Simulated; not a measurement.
# Ge2Zr2Se2, PBE: a self-consistent calculation at fixed positions

Program: an electronic-structure code (development build), plane waves with its own PAW datasets. The cell is strained, with displaced atoms. It was generated, and needn't be a real material.

## Input

Lengths are in Å, energies in eV and positions fractional. Keys for the starting density, mixing and convergence are left out.

```yaml
crystal:
  lattice:
    - [3.727574, 0.040727, -0.108567]
    - [0.040727, 3.795783, 0.044786]
    - [-0.242437, 0.100011, 8.441588]
  atoms:
    - { symbol: Ge, position: [0.99404, 0.978224, 0.00081] }
    - { symbol: Ge, position: [0.509555, 0.513507, 0.011929] }
    - { symbol: Zr, position: [0.999365, 0.514485, 0.262198] }
    - { symbol: Zr, position: [0.50401, 0.993329, 0.741864] }
    - { symbol: Se, position: [0.97124, 0.504418, 0.620547] }
    - { symbol: Se, position: [0.464942, 0.988378, 0.378465] }
kpoints:
  mp_grid: { grid: [5, 5, 2], shift: [0.0, 0.0, 0.0] }
magnetization:
  spin_polarized: false
scf:
  occupations: { method: fermi_dirac }
  lower_state_search: "off"
hamiltonian:
  pseudopotentials: { kind: paw }
  xc: pbe
basis:
  ecutwfc: 420
```

## Result

- Free energy: -27901.7207 eV per cell, -4650.2868 eV per atom (its zero depends on the PAW datasets)
- Energy extrapolated to zero smearing: -27901.6881 eV per cell
- Valence electrons: 84
- k-points at the start of the run: 26
- Spin: not polarised

Electrons near each atom are the smooth valence density's integral over a sphere (radii in Å: Ge 1.40, Zr 1.40, Se 1.40). The spheres may overlap, only waves up to 11 Å⁻¹ are summed, and the values aren't ionic charges.

| Atom | Electrons |
|---|---|
| Ge 1 | 13.16 |
| Ge 2 | 13.17 |
| Zr 3 | 10.01 |
| Zr 4 | 9.93 |
| Se 5 | 15.13 |
| Se 6 | 15.14 |

Long-wave Fourier components of the smooth valence density, as its integral over the cell times exp(-iG·r), in electrons:

| h k l | d, Å | Re | Im |
|---|---|---|---|
| 0 0 1 | 8.429 | 3.15 | -1.11 |
| 0 0 2 | 4.215 | 7.89 | -1.39 |
| 0 1 0 | 3.794 | -0.08 | 4.68 |
| 1 0 0 | 3.722 | 0.13 | 0.80 |
| 0 1 1 | 3.492 | 1.00 | -0.53 |
| 1 0 -1 | 3.481 | 3.15 | -1.71 |
| 0 1 -1 | 3.429 | -0.58 | 3.41 |
| 1 0 1 | 3.334 | -3.55 | 4.60 |
| 1 0 -2 | 2.874 | -4.08 | 18.9 |
| 0 1 2 | 2.855 | -0.52 | 22.4 |
| 0 0 3 | 2.810 | 33.8 | -2.14 |
| 0 1 -2 | 2.786 | 0.28 | -19.3 |
| 1 0 2 | 2.713 | 4.44 | -16.6 |
| 1 1 0 | 2.688 | -12.0 | -3.81 |

This state isn't known to be the ground state.
